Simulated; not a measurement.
# BYbRh3, a composed functional: a self-consistent calculation at fixed positions

Program: an electronic-structure code (development build), plane waves with its own PAW datasets. The cell is strained, with displaced atoms. It was generated, and needn't be a real material.

## Input

Lengths are in Å, energies in eV and positions fractional. Keys for the starting density, mixing and convergence are left out.

```yaml
crystal:
  lattice:
    - [4.199429, 0.136229, -0.026284]
    - [0.136229, 4.307202, 0.075084]
    - [-0.026284, 0.075084, 4.312932]
  atoms:
    - { symbol: B, position: [0.537296, 0.533251, 0.508187] }
    - { symbol: Yb, position: [0.00661, 0.992736, 0.984564] }
    - { symbol: Rh, position: [0.009188, 0.512429, 0.528479] }
    - { symbol: Rh, position: [0.502247, 0.983319, 0.497021] }
    - { symbol: Rh, position: [0.515138, 0.494362, 0.969505] }
kpoints:
  mp_grid: { grid: [4, 4, 4], shift: [0.5, 0.0, 0.0] }
magnetization:
  spin_polarized: false
scf:
  occupations: { method: fermi_dirac }
  lower_state_search: "off"
hamiltonian:
  pseudopotentials: { kind: paw }
  xc:
    exchange: { pbe: { weight: 1.0, kappa: 0.97, mu: 0.1505 } }
    correlation: lyp
basis:
  ecutwfc: 420
```

## Result

- Free energy: -32896.7464 eV per cell, -6579.3493 eV per atom (its zero depends on the PAW datasets)
- Energy extrapolated to zero smearing: -32896.5769 eV per cell
- Valence electrons: 78
- k-points at the start of the run: 32
- Spin: not polarised

Electrons near each atom are the smooth valence density's integral over a sphere (radii in Å: B 1.15, Yb 1.40, Rh 1.40). The spheres may overlap, only waves up to 11 Å⁻¹ are summed, and the values aren't ionic charges.

| Atom | Electrons |
|---|---|
| B 1 | 3.47 |
| Yb 2 | 22.10 |
| Rh 3 | 16.42 |
| Rh 4 | 16.39 |
| Rh 5 | 16.37 |

Long-wave Fourier components of the smooth valence density, as the integral over the cell of the density times exp(-iG·r), in electrons:

| h k l | d, Å | Re | Im |
|---|---|---|---|
| 0 0 1 | 4.311 | 3.88 | 6.73 |
| 0 1 0 | 4.298 | 4.00 | 3.32 |
| 1 0 0 | 4.193 | 4.10 | 0.36 |
| 1 1 0 | 3.103 | 7.11 | -0.78 |
| 0 1 1 | 3.099 | 6.90 | -4.70 |
| 1 0 -1 | 3.027 | 7.39 | -1.14 |
| 0 1 -1 | 2.991 | 7.08 | 0.75 |
| 1 0 1 | 2.985 | 7.27 | 1.99 |
| 1 -1 0 | 2.909 | 6.85 | -1.75 |
| 1 1 1 | 2.537 | 40.4 | 1.43 |
| 1 1 -1 | 2.500 | 40.1 | -2.13 |
| 1 -1 -1 | 2.450 | 38.6 | -4.92 |
| 1 -1 1 | 2.375 | 38.1 | -1.44 |
| 0 0 2 | 2.155 | 34.4 | 2.88 |

This state isn't known to be the ground state.
